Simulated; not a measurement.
# Bi2Br2O2, r2SCAN: a self-consistent calculation at fixed positions

Program: an electronic-structure code (development build), plane waves with its own PAW datasets. The cell is a crystal's, with a point defect. It was generated, and needn't be a real material. It carries a charge of -1 e.

## Input

Lengths are in Å, energies in eV and positions fractional. Keys for the starting density, mixing and convergence are left out.

```yaml
crystal:
  lattice:
    - [4.035446, -0.029528, 0.003102]
    - [-0.029528, 4.05254, -0.045574]
    - [0.005877, -0.086345, 7.695313]
  atoms:
    - { symbol: Bi, position: [0.005166, 0.482521, 0.187797] }
    - { symbol: Br, position: [0.510398, 0.006261, 0.798227] }
    - { symbol: O, position: [0.024243, 0.964579, 0.985372] }
    - { symbol: O, position: [0.503453, 0.51736, 0.024324] }
    - { symbol: Bi, position: [0.006604, 0.550894, 0.653216] }
    - { symbol: Br, position: [0.508904, 0.005878, 0.343685] }
kpoints:
  mp_grid: { grid: [5, 5, 3], shift: [0.0, 0.0, 0.5] }
magnetization:
  spin_polarized: false
scf:
  occupations: { method: fermi_dirac, width: 0.0134 }
  lower_state_search: "off"
hamiltonian:
  pseudopotentials: { kind: paw }
  xc: r2scan
total_charge: -1
basis:
  ecutwfc: 500
```

## Result

- Free energy: -31530.9919 eV per cell, -5255.1653 eV per atom (its zero depends on the PAW datasets)
- Energy extrapolated to zero smearing: -31530.9899 eV per cell
- Valence electrons: 57
- k-points at the start of the run: 38
- Spin: not polarised

Electrons near each atom are the smooth valence density's integral over a sphere (radii in Å: Bi 1.40, Br 1.40, O 0.95). The spheres may overlap, only waves up to 11 Å⁻¹ are summed, and the values aren't ionic charges.

| Atom | Electrons |
|---|---|
| Bi 1 | 12.61 |
| Br 2 | 6.01 |
| O 3 | 5.49 |
| O 4 | 5.54 |
| Bi 5 | 12.73 |
| Br 6 | 6.23 |

Long-wave Fourier components of the smooth valence density, as the integral over the cell of the density times exp(-iG·r), in electrons:

| h k l | d, Å | Re | Im |
|---|---|---|---|
| 0 0 1 | 7.694 | 7.48 | -0.99 |
| 0 1 0 | 4.051 | -11.2 | 3.47 |
| 1 0 0 | 4.035 | 11.5 | -0.89 |
| 0 0 2 | 3.847 | -5.18 | -10.6 |
| 0 1 -1 | 3.618 | 3.82 | -3.25 |
| 1 0 1 | 3.575 | -0.82 | -0.64 |
| 1 0 -1 | 3.572 | -0.94 | -0.50 |
| 0 1 1 | 3.552 | -2.79 | 2.43 |
| 1 -1 0 | 2.880 | -11.6 | -2.09 |
| 1 1 0 | 2.838 | -10.9 | 2.30 |
| 0 1 -2 | 2.821 | 2.94 | -16.0 |
| 1 0 2 | 2.786 | -5.18 | -13.8 |
| 1 0 -2 | 2.783 | -4.12 | 12.8 |
| 0 1 2 | 2.759 | 6.26 | 18.1 |

This state isn't known to be the ground state.
